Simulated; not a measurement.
# K2Bi2Pt6, r2SCAN: a self-consistent calculation at fixed positions

Program: an electronic-structure code (development build), plane waves with its own PAW datasets. The cell is a known structure type with other elements put in, then strained and with its atoms displaced. It was generated, and needn't be a real material.

## Input

Lengths are in Å, energies in eV and positions fractional. Keys for the starting density, mixing and convergence are left out.

```yaml
crystal:
  lattice:
    - [3.355086, 3.350115, 4.745929]
    - [3.370918, -3.360116, 4.741765]
    - [3.415154, 3.344147, -4.757579]
  atoms:
    - { symbol: K, position: [0.248085, 0.504336, 0.246454] }
    - { symbol: K, position: [0.752776, 0.496172, 0.73706] }
    - { symbol: Bi, position: [0.003151, 0.986225, 0.99235] }
    - { symbol: Bi, position: [0.503561, 0.99865, 0.504237] }
    - { symbol: Pt, position: [0.250792, 0.076688, 0.811942] }
    - { symbol: Pt, position: [0.726586, 0.950431, 0.196935] }
    - { symbol: Pt, position: [0.225858, 0.006182, 0.292891] }
    - { symbol: Pt, position: [0.290023, 0.485225, 0.705503] }
    - { symbol: Pt, position: [0.777547, 0.995499, 0.711742] }
    - { symbol: Pt, position: [0.714295, 0.512182, 0.291653] }
kpoints:
  mp_grid: { grid: [4, 4, 3], shift: [0.0, 0.0, 0.0] }
magnetization:
  spin_polarized: false
scf:
  occupations: { method: fermi_dirac, width: 0.0988 }
  lower_state_search: "off"
hamiltonian:
  pseudopotentials: { kind: paw }
  xc: r2scan
basis:
  ecutwfc: 500
```

## Result

- Free energy: -103118.2085 eV per cell, -10311.8208 eV per atom (its zero depends on the PAW datasets)
- Energy extrapolated to zero smearing: -103118.1208 eV per cell
- Valence electrons: 156
- k-points at the start of the run: 26
- Spin: not polarised

Electrons near each atom are the smooth valence density's integral over a sphere (radii in Å: K 1.40, Bi 1.40, Pt 1.40). The spheres may overlap, only waves up to 11 Å⁻¹ are summed, and the values aren't ionic charges.

| Atom | Electrons |
|---|---|
| K 1 | 7.93 |
| K 2 | 7.93 |
| Bi 3 | 13.61 |
| Bi 4 | 14.26 |
| Pt 5 | 17.19 |
| Pt 6 | 17.21 |
| Pt 7 | 17.20 |
| Pt 8 | 17.26 |
| Pt 9 | 17.29 |
| Pt 10 | 17.19 |

Long-wave Fourier components of the smooth valence density, as its integral over the cell times exp(-iG·r), in electrons:

| h k l | d, Å | Re | Im |
|---|---|---|---|
| 0 0 1 | 5.545 | -5.59 | 0.62 |
| 1 1 0 | 5.500 | -5.24 | 1.08 |
| 1 0 0 | 5.485 | -4.41 | -0.09 |
| 0 1 -1 | 5.478 | -2.12 | 0.03 |
| 0 1 0 | 4.783 | 35.6 | -1.58 |
| 1 0 1 | 4.760 | 35.2 | 0.84 |
| 1 1 -1 | 4.752 | 33.4 | 0.30 |
| 1 1 1 | 3.393 | -2.99 | 1.17 |
| 1 0 -1 | 3.383 | 6.57 | -2.91 |
| 0 1 -2 | 3.372 | 5.92 | -0.74 |
| 1 2 -1 | 3.359 | 7.42 | 1.98 |
| 1 -1 1 | 3.355 | 4.32 | 3.38 |
| 2 1 0 | 3.354 | 7.22 | -0.95 |
| 0 1 1 | 2.897 | 16.2 | -0.20 |

This state isn't known to be the ground state.
